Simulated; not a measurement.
# IrRb2F6, r2SCAN: a self-consistent calculation at fixed positions

Program: an electronic-structure code (development build), plane waves with its own PAW datasets. The cell matches entry 2216659 of the Crystallography Open Database, at 0.974 times its volume per atom.

## Input

Lengths are in Å, energies in eV and positions fractional. Keys for the starting density, mixing and convergence are left out.

```yaml
crystal:
  lattice:
    - [2.959686, 5.126326, 0.0]
    - [-2.959686, 5.126326, 0.0]
    - [0.0, 0.0, 4.751813]
  atoms:
    - { symbol: Ir, position: [0.0, 0.0, 0.5] }
    - { symbol: Rb, position: [0.6667, 0.6666, 0.20338] }
    - { symbol: Rb, position: [0.3333, 0.3334, 0.79662] }
    - { symbol: F, position: [0.15652, 0.15648, 0.2798] }
    - { symbol: F, position: [0.687, 0.15652, 0.2798] }
    - { symbol: F, position: [0.15648, 0.687, 0.2798] }
    - { symbol: F, position: [0.313, 0.84352, 0.7202] }
    - { symbol: F, position: [0.84352, 0.84348, 0.7202] }
    - { symbol: F, position: [0.84348, 0.313, 0.7202] }
kpoints:
  mp_grid: { grid: [4, 4, 4], shift: [0.0, 0.0, 0.5] }
magnetization:
  spin_polarized: false
scf:
  occupations: { method: fermi_dirac, width: 0.0162 }
  lower_state_search: "off"
hamiltonian:
  pseudopotentials: { kind: paw }
  xc: r2scan
basis:
  ecutwfc: 500
```

## Result

- Free energy: -23367.3770 eV per cell, -2596.3752 eV per atom (its zero depends on the PAW datasets)
- Energy extrapolated to zero smearing: -23367.3671 eV per cell
- Valence electrons: 77
- k-points at the start of the run: 20
- Spin: not polarised

Electrons near each atom are the smooth valence density's integral over a sphere (radii in Å: Ir 1.40, Rb 1.40, F 0.96). The spheres may overlap, only waves up to 11 Å⁻¹ are summed, and the values aren't ionic charges.

| Atom | Electrons |
|---|---|
| Ir 1 | 16.78 |
| Rb 2 | 7.46 |
| Rb 3 | 7.46 |
| F 4 | 6.76 |
| F 5 | 6.76 |
| F 6 | 6.76 |
| F 7 | 6.76 |
| F 8 | 6.76 |
| F 9 | 6.76 |

Long-wave Fourier components of the smooth valence density, as its integral over the cell times exp(-iG·r), in electrons:

| h k l | d, Å | Re | Im |
|---|---|---|---|
| 0 1 0 | 5.126 | 16.4 | 0.00 |
| 1 0 0 | 5.126 | 16.4 | 0.00 |
| 1 1 0 | 5.126 | 16.4 | 0.00 |
| 0 0 1 | 4.752 | -16.7 | 0.00 |
| 0 1 1 | 3.485 | -14.3 | 0.00 |
| 0 1 -1 | 3.485 | -13.6 | 0.00 |
| 1 0 1 | 3.485 | -14.3 | 0.00 |
| 1 0 -1 | 3.485 | -13.6 | 0.00 |
| 1 1 1 | 3.485 | -13.6 | 0.00 |
| 1 1 -1 | 3.485 | -14.3 | 0.00 |
| 1 -1 0 | 2.960 | 7.28 | -0.01 |
| 1 2 0 | 2.960 | 7.28 | -0.01 |
| 2 1 0 | 2.960 | 7.28 | 0.01 |
| 0 2 0 | 2.563 | -9.72 | 0.00 |

This state isn't known to be the ground state.
